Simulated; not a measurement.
# Ta2Ge2F2, LDA: a self-consistent calculation at fixed positions

Program: an electronic-structure code (development build), plane waves with its own PAW datasets. The cell is a known structure type with other elements put in, at an estimated volume. It was generated, and needn't be a real material.

## Input

Lengths are in Å, energies in eV and positions fractional. Keys for the starting density, mixing and convergence are left out.

```yaml
crystal:
  lattice:
    - [3.677738, 0.0, 0.0]
    - [0.0, 3.677738, 0.0]
    - [0.0, 0.0, 7.011862]
  atoms:
    - { symbol: Ta, position: [0.75, 0.25, 0.0] }
    - { symbol: Ta, position: [0.25, 0.75, 0.0] }
    - { symbol: Ge, position: [0.25, 0.25, 0.225] }
    - { symbol: Ge, position: [0.75, 0.75, 0.775] }
    - { symbol: F, position: [0.25, 0.25, 0.652] }
    - { symbol: F, position: [0.75, 0.75, 0.348] }
kpoints:
  mp_grid: { grid: [5, 5, 3], shift: [0.5, 0.5, 0.5] }
magnetization:
  spin_polarized: false
scf:
  occupations: { method: fermi_dirac, width: 0.0557 }
  lower_state_search: "off"
hamiltonian:
  pseudopotentials: { kind: paw }
  xc: lda
basis:
  ecutwfc: 420
```

## Result

- Free energy: -29376.1526 eV per cell, -4896.0254 eV per atom (its zero depends on the PAW datasets)
- Energy extrapolated to zero smearing: -29376.1296 eV per cell
- Valence electrons: 68
- k-points at the start of the run: 12
- Spin: not polarised

Electrons near each atom are the smooth valence density's integral over a sphere (radii in Å: Ta 1.40, Ge 1.40, F 0.96). The spheres may overlap, only waves up to 11 Å⁻¹ are summed, and the values aren't ionic charges.

| Atom | Electrons |
|---|---|
| Ta 1 | 12.03 |
| Ta 2 | 12.03 |
| Ge 3 | 13.39 |
| Ge 4 | 13.39 |
| F 5 | 6.56 |
| F 6 | 6.56 |

Long-wave Fourier components of the smooth valence density, as its integral over the cell times exp(-iG·r), in electrons:

| h k l | d, Å | Re | Im |
|---|---|---|---|
| 0 0 1 | 7.012 | 18.8 | 0.00 |
| 0 0 2 | 3.506 | -7.89 | 0.00 |
| 0 1 1 | 3.257 | -10.6 | 0.00 |
| 0 1 -1 | 3.257 | 10.6 | 0.00 |
| 1 0 1 | 3.257 | -10.6 | 0.00 |
| 1 0 -1 | 3.257 | 10.6 | 0.00 |
| 1 1 0 | 2.601 | -16.7 | 0.00 |
| 1 -1 0 | 2.601 | 16.7 | 0.00 |
| 0 1 2 | 2.538 | -15.1 | 0.00 |
| 0 1 -2 | 2.538 | 15.1 | 0.00 |
| 1 0 2 | 2.538 | -15.1 | 0.00 |
| 1 0 -2 | 2.538 | 15.1 | 0.00 |
| 1 1 1 | 2.438 | 12.6 | 0.00 |
| 1 1 -1 | 2.438 | 12.6 | 0.00 |

This state isn't known to be the ground state.
